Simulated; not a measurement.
# IrO, PBE: a self-consistent calculation at fixed positions

Program: an electronic-structure code (development build), plane waves with its own PAW datasets. The cell is a known structure type with other elements put in, then strained and with its atoms displaced. It was generated, and needn't be a real material.

## Input

Lengths are in Å, energies in eV and positions fractional. Keys for the starting density, mixing and convergence are left out.

```yaml
crystal:
  lattice:
    - [-0.037987, 2.253802, 2.299914]
    - [2.255245, -0.037033, 2.29896]
    - [2.163398, 2.161001, 0.054814]
  atoms:
    - { symbol: Ir, position: [0.006357, 0.992852, 0.948785] }
    - { symbol: O, position: [0.4699, 0.486016, 0.476555] }
kpoints:
  mp_grid: { grid: [7, 7, 7], shift: [0.5, 0.5, 0.5] }
magnetization:
  spin_polarized: false
scf:
  occupations: { method: gaussian, width: 0.2937 }
  lower_state_search: "off"
hamiltonian:
  pseudopotentials: { kind: paw }
  xc: pbe
basis:
  ecutwfc: 420
```

## Result

- Free energy: -12498.2863 eV per cell, -6249.1432 eV per atom (its zero depends on the PAW datasets)
- Energy extrapolated to zero smearing: -12498.2300 eV per cell
- Valence electrons: 23
- k-points at the start of the run: 172
- Spin: not polarised

Electrons near each atom are the smooth valence density's integral over a sphere (radii in Å: Ir 1.40, O 0.95). The spheres may overlap, only waves up to 11 Å⁻¹ are summed, and the values aren't ionic charges.

| Atom | Electrons |
|---|---|
| Ir 1 | 15.85 |
| O 2 | 5.61 |

Long-wave Fourier components of the smooth valence density, as its integral over the cell times exp(-iG·r), in electrons:

| h k l | d, Å | Re | Im |
|---|---|---|---|
| 1 0 0 | 2.639 | 4.80 | -1.10 |
| 0 1 0 | 2.638 | 4.75 | 0.04 |
| 1 1 1 | 2.578 | 4.47 | 1.11 |
| 0 0 1 | 2.496 | 3.94 | 2.02 |
| 1 1 0 | 2.271 | 10.4 | 0.96 |
| 0 1 1 | 2.225 | 9.66 | 3.25 |
| 1 0 1 | 2.223 | 9.74 | 3.00 |
| 1 -1 0 | 1.621 | 5.77 | -0.10 |
| 1 2 1 | 1.610 | 5.18 | 2.33 |
| 2 1 1 | 1.609 | 5.16 | 2.21 |
| 1 0 -1 | 1.570 | 5.11 | -1.11 |
| 0 1 -1 | 1.568 | 5.20 | -1.04 |
| 1 1 2 | 1.528 | 4.05 | 2.89 |
| 2 2 1 | 1.376 | 0.92 | -0.21 |

This state isn't known to be the ground state.
